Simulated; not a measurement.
# La2Ti2N4, a composed functional: a self-consistent calculation at fixed positions

Program: an electronic-structure code (development build), plane waves with its own PAW datasets. The cell is a known structure type with other elements put in, at an estimated volume. It was generated, and needn't be a real material.

## Input

Lengths are in Å, energies in eV and positions fractional. Keys for the starting density, mixing and convergence are left out.

```yaml
crystal:
  lattice:
    - [0.0, 4.672641, 0.0]
    - [4.672641, 0.0, 0.0]
    - [2.336321, 2.336321, -5.876372]
  atoms:
    - { symbol: La, position: [0.625, 0.375, 0.25] }
    - { symbol: La, position: [0.375, 0.625, 0.75] }
    - { symbol: Ti, position: [0.875, 0.125, 0.75] }
    - { symbol: Ti, position: [0.125, 0.875, 0.25] }
    - { symbol: "N", position: [0.33425, 0.08425, 0.8315] }
    - { symbol: "N", position: [0.08425, 0.33425, 0.3315] }
    - { symbol: "N", position: [0.66575, 0.91575, 0.1685] }
    - { symbol: "N", position: [0.91575, 0.66575, 0.6685] }
kpoints:
  mp_grid: { grid: [3, 3, 2], shift: [0, 0, 0] }
magnetization:
  spin_polarized: false
scf:
  occupations: { method: gaussian, width: 0.0909 }
hamiltonian:
  pseudopotentials: { kind: paw }
  xc:
    exchange: pbe
    correlation: pbe
    exx: { coeff: 0.44, omega: 0.172 }
basis:
  ecutwfc: 420
```

## Result

The hybrid ran on the mesh above. Its free energy and density were then corrected to a 4×4×3 mesh, by adding the change that a PBE run showed between the two meshes.

- Free energy: -19054.5225 eV per cell, -2381.8153 eV per atom (its zero depends on the PAW datasets)
- Valence electrons: 66
- k-points at the start of the run: 8
- Spin: not polarised

Electrons near each atom are the smooth valence density's integral over a sphere (radii in Å: La 1.40, Ti 1.40, N 1.02). The spheres may overlap, only waves up to 11 Å⁻¹ are summed, and the values aren't ionic charges.

| Atom | Electrons |
|---|---|
| La 1 | 8.39 |
| La 2 | 8.39 |
| Ti 3 | 10.46 |
| Ti 4 | 10.46 |
| N 5 | 4.80 |
| N 6 | 4.80 |
| N 7 | 4.80 |
| N 8 | 4.80 |

Long-wave Fourier components of the smooth valence density, as its integral over the cell times exp(-iG·r), in electrons:

| h k l | d, Å | Re | Im |
|---|---|---|---|
| 0 1 0 | 4.342 | 6.69 | 0.00 |
| 0 1 1 | 4.342 | 6.69 | 0.00 |
| 1 0 0 | 4.342 | 6.69 | 0.00 |
| 1 0 1 | 4.342 | -6.69 | 0.00 |
| 0 1 2 | 3.002 | 2.69 | 0.00 |
| 1 0 2 | 3.002 | 2.69 | 0.00 |
| 0 1 -1 | 3.002 | 2.68 | 0.00 |
| 1 0 -1 | 3.002 | -2.68 | 0.00 |
| 0 0 2 | 2.938 | -29.6 | 0.00 |
| 1 1 0 | 2.880 | 9.40 | 0.00 |
| 1 1 2 | 2.880 | -9.39 | 0.00 |
| 1 -1 1 | 2.880 | -9.39 | 0.00 |
| 1 -1 -1 | 2.880 | 9.39 | 0.00 |
| 0 2 1 | 2.336 | 26.3 | 0.00 |

This state isn't known to be the ground state.
